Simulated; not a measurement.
# Br6Au2, LDA with spin-orbit coupling: a self-consistent calculation at fixed positions

Program: an electronic-structure code (development build), plane waves with its own PAW datasets. The cell is a known structure type with other elements put in, at an estimated volume. It was generated, and needn't be a real material. It carries a charge of +2 e.

## Input

Lengths are in Å, energies in eV and positions fractional. Keys for the starting density, mixing and convergence are left out.

```yaml
crystal:
  lattice:
    - [6.457293, 0.0, 0.0]
    - [3.228647, -5.62707, 0.0]
    - [2.083441, 0.0, -6.155246]
  atoms:
    - { symbol: Br, position: [0.419, 0.656, 0.228] }
    - { symbol: Br, position: [0.925, 0.656, 0.772] }
    - { symbol: Br, position: [0.581, 0.344, 0.772] }
    - { symbol: Br, position: [0.075, 0.344, 0.228] }
    - { symbol: Au, position: [0.167, 0.666, 0.0] }
    - { symbol: Au, position: [0.833, 0.334, 0.0] }
    - { symbol: Br, position: [0.233, 0.0, 0.774] }
    - { symbol: Br, position: [0.767, 0.0, 0.226] }
kpoints:
  mp_grid: { grid: [4, 3, 3], shift: [0.0, 0.5, 0.5] }
magnetization:
  noncollinear: true
  spin_orbit: true
scf:
  occupations: { method: methfessel_paxton, width: 0.0393 }
hamiltonian:
  pseudopotentials: { kind: paw_fr }
  xc: lda
total_charge: 2
basis:
  ecutwfc: 420
```

## Result

- Free energy: -41976.9809 eV per cell, -5247.1226 eV per atom (its zero depends on the PAW datasets)
- Energy extrapolated to zero smearing: -41976.9809 eV per cell
- Valence electrons: 78
- k-points at the start of the run: 19
- Spin: spinor wavefunctions, with every site's spin moment under 0.01 μB

Electrons near each atom are the smooth valence density's integral over a sphere (radii in Å: Br 1.40, Au 1.40). The spheres may overlap, only waves up to 11 Å⁻¹ are summed, and the values aren't ionic charges.

| Atom | Electrons |
|---|---|
| Br 1 | 5.89 |
| Br 2 | 5.89 |
| Br 3 | 5.89 |
| Br 4 | 5.89 |
| Au 5 | 17.81 |
| Au 6 | 17.81 |
| Br 7 | 5.87 |
| Br 8 | 5.87 |

Long-wave Fourier components of the smooth valence density, as the integral over the cell of the density times exp(-iG·r), in electrons:

| h k l | d, Å | Re | Im |
|---|---|---|---|
| 0 0 1 | 6.155 | 37.9 | 0.00 |
| 0 1 0 | 5.627 | -17.4 | 0.00 |
| 1 0 0 | 5.374 | 17.1 | 0.00 |
| 1 1 0 | 5.374 | 17.1 | 0.00 |
| 1 0 1 | 4.768 | 15.8 | 0.00 |
| 1 1 1 | 4.768 | 15.8 | 0.00 |
| 0 1 1 | 4.153 | -14.4 | 0.00 |
| 0 1 -1 | 4.153 | -14.4 | 0.00 |
| 1 0 -1 | 3.579 | 12.8 | 0.00 |
| 1 1 -1 | 3.579 | 12.8 | 0.00 |
| 1 2 0 | 3.198 | -23.9 | 0.00 |
| 1 -1 0 | 3.198 | -23.9 | 0.00 |
| 2 1 1 | 3.174 | 22.5 | 0.00 |
| 0 0 2 | 3.078 | 7.33 | 0.00 |

This state isn't known to be the ground state.
